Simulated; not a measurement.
# RbHgI3, a composed functional: a self-consistent calculation at fixed positions

Program: an electronic-structure code (development build), plane waves with its own PAW datasets. The cell is a known structure type with other elements put in, at an estimated volume, with no exact symmetry. It was generated, and needn't be a real material.

## Input

Lengths are in Å, energies in eV and positions fractional. Keys for the starting density, mixing and convergence are left out.

```yaml
crystal:
  lattice:
    - [5.42266064, 0.01026837, -0.04571878]
    - [0.01026837, 5.53032945, 0.04065514]
    - [-0.04571878, 0.04065514, 5.61123532]
  atoms:
    - { symbol: Rb, position: [0.999418, 0.998353, 0.940253] }
    - { symbol: Hg, position: [0.511502, 0.548085, 0.467944] }
    - { symbol: I, position: [0.970377, 0.480926, 0.520169] }
    - { symbol: I, position: [0.533884, 0.959264, 0.478882] }
    - { symbol: I, position: [0.463631, 0.485178, 0.995063] }
kpoints:
  mp_grid: { grid: [4, 3, 3], shift: [0.0, 0.5, 0.5] }
magnetization:
  spin_polarized: false
scf:
  occupations: { method: gaussian, width: 0.0124 }
  lower_state_search: "off"
hamiltonian:
  pseudopotentials: { kind: paw }
  xc:
    exchange: { pbe: { weight: 1.0, kappa: 0.569, mu: 0.2512 } }
    correlation: pbe
basis:
  ecutwfc: 420
```

## Result

- Free energy: -39727.3127 eV per cell, -7945.4625 eV per atom (its zero depends on the PAW datasets)
- Energy extrapolated to zero smearing: -39727.3127 eV per cell
- Valence electrons: 80
- k-points at the start of the run: 19
- Spin: not polarised

Electrons near each atom are the smooth valence density's integral over a sphere (radii in Å: Rb 1.40, Hg 1.40, I 1.40). The spheres may overlap, only waves up to 11 Å⁻¹ are summed, and the values aren't ionic charges.

| Atom | Electrons |
|---|---|
| Rb 1 | 7.44 |
| Hg 2 | 19.04 |
| I 3 | 15.25 |
| I 4 | 15.42 |
| I 5 | 15.20 |

Long-wave Fourier components of the smooth valence density, as its integral over the cell times exp(-iG·r), in electrons:

| h k l | d, Å | Re | Im |
|---|---|---|---|
| 0 0 1 | 5.610 | -24.5 | -0.53 |
| 0 1 0 | 5.530 | -24.1 | 5.71 |
| 1 0 0 | 5.422 | -24.0 | 3.65 |
| 0 1 1 | 3.967 | 8.56 | -5.74 |
| 1 0 -1 | 3.932 | 7.18 | -16.4 |
| 0 1 -1 | 3.910 | 5.49 | -8.43 |
| 1 1 0 | 3.879 | 6.84 | -5.70 |
| 1 0 1 | 3.867 | 7.76 | -0.92 |
| 1 -1 0 | 3.864 | 8.76 | 9.69 |
| 1 -1 -1 | 3.216 | 21.1 | -4.97 |
| 1 1 -1 | 3.193 | 23.8 | 12.2 |
| 1 1 1 | 3.188 | 22.3 | 11.4 |
| 1 -1 1 | 3.150 | 23.2 | -6.22 |
| 0 0 2 | 2.805 | 41.5 | 7.91 |

This state isn't known to be the ground state.
